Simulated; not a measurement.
# In4Tl4Se8, a composed functional: a self-consistent calculation at fixed positions

Program: an electronic-structure code (development build), plane waves with its own PAW datasets. The cell is a slab in vacuum. It was generated, and needn't be a real material.

## Input

Lengths are in Å, energies in eV and positions fractional. Keys for the starting density, mixing and convergence are left out.

```yaml
crystal:
  lattice:
    - [6.705455, 0.0, 0.0]
    - [-3.2203, -5.889947, 0.0]
    - [0.0, 0.0, 21.762881]
  atoms:
    - { symbol: In, position: [0.14854, 0.708657, 0.039413] }
    - { symbol: In, position: [0.650251, 0.169644, 0.305942] }
    - { symbol: In, position: [0.644225, 0.126146, 0.044358] }
    - { symbol: In, position: [0.180656, 0.67172, 0.300232] }
    - { symbol: Tl, position: [0.925474, 0.90852, 0.174213] }
    - { symbol: Tl, position: [0.391534, 0.43964, 0.426901] }
    - { symbol: Tl, position: [0.404615, 0.440439, 0.168407] }
    - { symbol: Tl, position: [0.95536, 0.935102, 0.438217] }
    - { symbol: Se, position: [0.905046, 0.405361, 0.142847] }
    - { symbol: Se, position: [0.475749, 0.949711, 0.39475] }
    - { symbol: Se, position: [0.234102, 0.103649, 0.041855] }
    - { symbol: Se, position: [0.734442, 0.59828, 0.295616] }
    - { symbol: Se, position: [0.44026, 0.897308, 0.21573] }
    - { symbol: Se, position: [0.929956, 0.44451, 0.477079] }
    - { symbol: Se, position: [0.587979, 0.750911, 0.055346] }
    - { symbol: Se, position: [0.145065, 0.251926, 0.294568] }
kpoints:
  mp_grid: { grid: [3, 3, 1], shift: [0.0, 0.0, 0.0] }
magnetization:
  spin_polarized: false
scf:
  occupations: { method: fermi_dirac }
  lower_state_search: "off"
hamiltonian:
  pseudopotentials: { kind: paw }
  xc: { exchange: { rpw86: 0.83, b88: 0.17 }, correlation: vwn5 }
basis:
  ecutwfc: 420
```

## Result

- Free energy: -113562.2085 eV per cell, -7097.6380 eV per atom (its zero depends on the PAW datasets)
- Energy extrapolated to zero smearing: -113562.0421 eV per cell
- Valence electrons: 232
- k-points at the start of the run: 5
- Spin: not polarised

Electrons near each atom are the smooth valence density's integral over a sphere (radii in Å: In 1.40, Tl 1.40, Se 1.40). The spheres may overlap, only waves up to 11 Å⁻¹ are summed, and the values aren't ionic charges.

| Atom | Electrons |
|---|---|
| In 1 | 11.43 |
| In 2 | 11.55 |
| In 3 | 11.47 |
| In 4 | 11.44 |
| Tl 5 | 11.20 |
| Tl 6 | 11.17 |
| Tl 7 | 11.22 |
| Tl 8 | 11.13 |
| Se 9 | 14.89 |
| Se 10 | 15.06 |
| Se 11 | 15.02 |
| Se 12 | 14.96 |
| Se 13 | 15.12 |
| Se 14 | 14.72 |
| Se 15 | 15.07 |
| Se 16 | 14.95 |

Long-wave Fourier components of the smooth valence density, as its integral over the cell times exp(-iG·r), in electrons:

| h k l | d, Å | Re | Im |
|---|---|---|---|
| 0 0 1 | 21.763 | 11.5 | -144 |
| 0 0 2 | 10.881 | 4.95 | -2.57 |
| 0 0 3 | 7.254 | 16.6 | -41.7 |
| 0 1 0 | 5.890 | 3.04 | 4.69 |
| 1 0 0 | 5.883 | -5.31 | -3.26 |
| 1 -1 0 | 5.771 | -19.5 | 4.21 |
| 0 1 1 | 5.685 | 18.7 | 8.26 |
| 0 1 -1 | 5.685 | 12.4 | 8.32 |
| 1 0 1 | 5.680 | -12.0 | 2.35 |
| 1 0 -1 | 5.680 | -9.30 | -13.8 |
| 1 -1 1 | 5.578 | 7.59 | 8.28 |
| 1 -1 -1 | 5.578 | -2.77 | -10.5 |
| 0 0 4 | 5.441 | 22.0 | -19.9 |
| 0 1 2 | 5.180 | 10.8 | 2.24 |

This state isn't known to be the ground state.
